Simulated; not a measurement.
# Ir2As2S2, a composed functional: a self-consistent calculation at fixed positions

Program: an electronic-structure code (development build), plane waves with its own PAW datasets. The cell is a known structure type with other elements put in, then strained and with its atoms displaced. It was generated, and needn't be a real material.

## Input

Lengths are in Å, energies in eV and positions fractional. Keys for the starting density, mixing and convergence are left out.

```yaml
crystal:
  lattice:
    - [4.648459, 0.009257, 0.004738]
    - [0.011126, 5.568482, 0.032692]
    - [-0.00841, 0.019882, 3.486696]
  atoms:
    - { symbol: Ir, position: [0.249608, 0.004133, 0.235693] }
    - { symbol: Ir, position: [0.760001, 0.50916, 0.750273] }
    - { symbol: As, position: [0.05941, 0.365498, 0.236841] }
    - { symbol: As, position: [0.946379, 0.877825, 0.759599] }
    - { symbol: S, position: [0.448862, 0.627169, 0.252382] }
    - { symbol: S, position: [0.563598, 0.118061, 0.776182] }
kpoints:
  mp_grid: { grid: [3, 2, 4], shift: [0, 0, 0] }
magnetization:
  spin_polarized: false
scf:
  occupations: { method: fermi_dirac }
hamiltonian:
  pseudopotentials: { kind: paw }
  xc:
    exchange: pbe
    correlation: pbe
    exx: { coeff: 0.266, omega: 0.189 }
basis:
  ecutwfc: 420
```

## Result

The hybrid ran on the mesh above. Its free energy and density were then corrected to a 4×3×5 mesh, by adding the change that a PBE run showed between the two meshes.

- Free energy: -35397.0453 eV per cell, -5899.5076 eV per atom (its zero depends on the PAW datasets)
- Valence electrons: 76
- k-points at the start of the run: 14
- Spin: not polarised

Electrons near each atom are the smooth valence density's integral over a sphere (radii in Å: Ir 1.40, As 1.40, S 1.32). The spheres may overlap, only waves up to 11 Å⁻¹ are summed, and the values aren't ionic charges.

| Atom | Electrons |
|---|---|
| Ir 1 | 16.81 |
| Ir 2 | 16.68 |
| As 3 | 14.86 |
| As 4 | 14.92 |
| S 5 | 5.78 |
| S 6 | 5.81 |

Long-wave Fourier components of the smooth valence density, as its integral over the cell times exp(-iG·r), in electrons:

| h k l | d, Å | Re | Im |
|---|---|---|---|
| 0 1 0 | 5.568 | 0.91 | -0.05 |
| 1 0 0 | 4.648 | 16.4 | -0.15 |
| 1 1 0 | 3.575 | -5.03 | -16.7 |
| 1 -1 0 | 3.561 | 4.86 | -15.5 |
| 0 0 1 | 3.486 | 3.07 | 0.02 |
| 0 1 1 | 2.970 | -10.6 | -2.91 |
| 0 1 -1 | 2.940 | 12.7 | 1.82 |
| 1 0 -1 | 2.791 | 27.6 | -1.56 |
| 1 0 1 | 2.787 | -25.7 | 0.00 |
| 0 2 0 | 2.784 | 17.8 | 12.9 |
| 1 1 1 | 2.504 | -14.8 | 8.19 |
| 1 -1 -1 | 2.502 | -14.1 | -8.63 |
| 1 1 -1 | 2.488 | 13.6 | -8.93 |
| 1 -1 1 | 2.481 | 13.9 | 7.77 |

This state isn't known to be the ground state.
